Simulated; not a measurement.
# Au2InNd, PBE: a self-consistent calculation at fixed positions

Program: an electronic-structure code (development build), plane waves with its own PAW datasets. The cell is a slab in vacuum. It was generated, and needn't be a real material.

## Input

Lengths are in Å, energies in eV and positions fractional. Keys for the starting density, mixing and convergence are left out.

```yaml
crystal:
  lattice:
    - [4.907295, 0.0, 0.0]
    - [2.418024, 4.378086, 0.0]
    - [0.0, 0.0, 13.546012]
  atoms:
    - { symbol: Au, position: [0.306357, 0.270544, 0.054429] }
    - { symbol: Au, position: [0.872145, 0.014367, 0.209529] }
    - { symbol: In, position: [0.295869, 0.222294, 0.268026] }
    - { symbol: Nd, position: [0.604111, 0.570045, 0.13389] }
kpoints:
  mp_grid: { grid: [4, 4, 1], shift: [0.5, 0.0, 0.0] }
magnetization:
  spin_polarized: false
scf:
  occupations: { method: fermi_dirac }
  lower_state_search: "off"
hamiltonian:
  pseudopotentials: { kind: paw }
  xc: pbe
basis:
  ecutwfc: 420
```

## Result

- Free energy: -39225.6548 eV per cell, -9806.4137 eV per atom (its zero depends on the PAW datasets)
- Energy extrapolated to zero smearing: -39225.2925 eV per cell
- Valence electrons: 65
- k-points at the start of the run: 8
- Spin: not polarised

Electrons near each atom are the smooth valence density's integral over a sphere (radii in Å: Au 1.40, In 1.40, Nd 1.40). The spheres may overlap, only waves up to 11 Å⁻¹ are summed, and the values aren't ionic charges.

| Atom | Electrons |
|---|---|
| Au 1 | 17.83 |
| Au 2 | 17.93 |
| In 3 | 11.47 |
| Nd 4 | 11.61 |

Long-wave Fourier components of the smooth valence density, as the integral over the cell of the density times exp(-iG·r), in electrons:

| h k l | d, Å | Re | Im |
|---|---|---|---|
| 0 0 1 | 13.546 | 29.6 | -46.6 |
| 0 0 2 | 6.773 | -14.2 | -28.3 |
| 0 0 3 | 4.515 | -7.30 | 1.80 |
| 0 1 0 | 4.378 | 6.24 | -21.9 |
| 1 0 0 | 4.296 | -4.81 | -6.87 |
| 1 1 0 | 4.266 | -7.20 | 9.65 |
| 0 1 1 | 4.166 | -16.3 | -19.5 |
| 0 1 -1 | 4.166 | 8.94 | -1.46 |
| 1 0 1 | 4.095 | -5.92 | -5.79 |
| 1 0 -1 | 4.095 | -7.24 | -5.49 |
| 1 1 1 | 4.069 | 1.02 | 3.35 |
| 1 1 -1 | 4.069 | -12.2 | 3.58 |
| 0 1 2 | 3.677 | -17.7 | 0.81 |
| 0 1 -2 | 3.677 | -10.0 | -3.44 |

This state isn't known to be the ground state. Spin polarisation was switched off, and a magnetic state may lie much lower.
